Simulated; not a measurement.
# Au4Os2, r2SCAN: a self-consistent calculation at fixed positions

Program: an electronic-structure code (development build), plane waves with its own PAW datasets. The cell is disordered. It was generated, and needn't be a real material.

## Input

Lengths are in Å, energies in eV and positions fractional. Keys for the starting density, mixing and convergence are left out.

```yaml
crystal:
  lattice:
    - [4.678287, -0.703641, -1.041223]
    - [-0.317029, 4.873822, -0.238021]
    - [0.303756, 0.382954, 5.363858]
  atoms:
    - { symbol: Au, position: [0.621226, 0.631119, 0.598913] }
    - { symbol: Au, position: [0.232669, 0.044182, 0.975663] }
    - { symbol: Au, position: [0.152936, 0.808527, 0.509876] }
    - { symbol: Au, position: [0.89135, 0.221939, 0.593016] }
    - { symbol: Os, position: [0.003683, 0.489319, 0.066421] }
    - { symbol: Os, position: [0.726728, 0.916149, 0.150534] }
kpoints:
  mp_grid: { grid: [4, 4, 4], shift: [0.5, 0.0, 0.5] }
magnetization:
  spin_polarized: false
scf:
  occupations: { method: fermi_dirac }
  lower_state_search: "off"
hamiltonian:
  pseudopotentials: { kind: paw }
  xc: r2scan
basis:
  ecutwfc: 500
```

## Result

- Free energy: -75441.9619 eV per cell, -12573.6603 eV per atom (its zero depends on the PAW datasets)
- Energy extrapolated to zero smearing: -75441.8587 eV per cell
- Valence electrons: 108
- k-points at the start of the run: 32
- Spin: not polarised

Electrons near each atom are the smooth valence density's integral over a sphere (radii in Å: Au 1.40, Os 1.40). The spheres may overlap, only waves up to 11 Å⁻¹ are summed, and the values aren't ionic charges.

| Atom | Electrons |
|---|---|
| Au 1 | 17.91 |
| Au 2 | 17.98 |
| Au 3 | 18.02 |
| Au 4 | 17.95 |
| Os 5 | 14.44 |
| Os 6 | 14.54 |

Long-wave Fourier components of the smooth valence density, as its integral over the cell times exp(-iG·r), in electrons:

| h k l | d, Å | Re | Im |
|---|---|---|---|
| 0 0 1 | 5.307 | -6.99 | 5.71 |
| 0 1 0 | 4.794 | 10.9 | 11.8 |
| 1 0 0 | 4.681 | 21.9 | 4.50 |
| 1 0 -1 | 3.849 | 0.74 | -8.87 |
| 1 -1 0 | 3.736 | -2.24 | -0.18 |
| 0 1 -1 | 3.585 | 3.68 | -5.75 |
| 0 1 1 | 3.531 | 14.2 | -15.4 |
| 1 -1 -1 | 3.250 | -3.79 | -9.96 |
| 1 0 1 | 3.248 | 2.43 | -12.2 |
| 1 1 0 | 3.062 | 3.55 | -21.7 |
| 1 -1 1 | 2.892 | 2.98 | 0.22 |
| 1 1 -1 | 2.802 | -46.9 | -7.34 |
| 0 0 2 | 2.654 | 30.4 | -30.8 |
| 1 1 1 | 2.523 | -11.4 | 15.4 |

This state isn't known to be the ground state.
